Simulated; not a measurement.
# B4Br2C4, r2SCANh: a self-consistent calculation at fixed positions

Program: an electronic-structure code (development build), plane waves with its own PAW datasets. The cell is a known structure type with other elements put in, at an estimated volume. It was generated, and needn't be a real material.

## Input

Lengths are in Å, energies in eV and positions fractional. Keys for the starting density, mixing and convergence are left out.

```yaml
crystal:
  lattice:
    - [5.46674, 0.0, 0.0]
    - [0.0, 5.46674, 0.0]
    - [0.0, 0.0, 3.565774]
  atoms:
    - { symbol: B, position: [0.3626, 0.8626, 0.5] }
    - { symbol: B, position: [0.1374, 0.3626, 0.5] }
    - { symbol: B, position: [0.6374, 0.1374, 0.5] }
    - { symbol: B, position: [0.8626, 0.6374, 0.5] }
    - { symbol: Br, position: [0.0, 0.0, 0.0] }
    - { symbol: Br, position: [0.5, 0.5, 0.0] }
    - { symbol: C, position: [0.1611, 0.6611, 0.5] }
    - { symbol: C, position: [0.3389, 0.1611, 0.5] }
    - { symbol: C, position: [0.8389, 0.3389, 0.5] }
    - { symbol: C, position: [0.6611, 0.8389, 0.5] }
kpoints:
  mp_grid: { grid: [2, 2, 4], shift: [0, 0, 0] }
magnetization:
  spin_polarized: false
scf:
  occupations: { method: gaussian, width: 0.0995 }
hamiltonian:
  pseudopotentials: { kind: paw }
  xc: r2scanh
basis:
  ecutwfc: 500
```

## Result

The hybrid ran on the mesh above. Its free energy and density were then corrected to a 4×4×5 mesh, by adding the change that an r2SCAN run showed between the two meshes.

- Free energy: -7206.4593 eV per cell, -720.6459 eV per atom (its zero depends on the PAW datasets)
- Valence electrons: 42
- k-points at the start of the run: 9
- Spin: not polarised

Electrons near each atom are the smooth valence density's integral over a sphere (radii in Å: B 1.15, Br 1.40, C 1.06). The spheres may overlap, only waves up to 11 Å⁻¹ are summed, and the values aren't ionic charges.

| Atom | Electrons |
|---|---|
| B 1 | 3.50 |
| B 2 | 3.50 |
| B 3 | 3.50 |
| B 4 | 3.50 |
| Br 5 | 6.02 |
| Br 6 | 6.02 |
| C 7 | 4.07 |
| C 8 | 4.07 |
| C 9 | 4.07 |
| C 10 | 4.07 |

Long-wave Fourier components of the smooth valence density, as its integral over the cell times exp(-iG·r), in electrons:

| h k l | d, Å | Re | Im |
|---|---|---|---|
| 1 1 0 | 3.866 | 1.81 | 0.00 |
| 1 -1 0 | 3.866 | 1.81 | 0.00 |
| 0 0 1 | 3.566 | -10.6 | 0.00 |
| 0 2 0 | 2.733 | 0.36 | 0.00 |
| 2 0 0 | 2.733 | 0.36 | 0.00 |
| 1 1 1 | 2.621 | 8.26 | 0.00 |
| 1 1 -1 | 2.621 | 8.26 | 0.00 |
| 1 -1 1 | 2.621 | 8.26 | 0.00 |
| 1 -1 -1 | 2.621 | 8.26 | 0.00 |
| 1 2 0 | 2.445 | -2.89 | 0.00 |
| 1 -2 0 | 2.445 | 2.89 | 0.00 |
| 2 1 0 | 2.445 | 2.89 | 0.00 |
| 2 -1 0 | 2.445 | -2.89 | 0.00 |
| 0 2 1 | 2.169 | 5.32 | 0.00 |

This state isn't known to be the ground state.
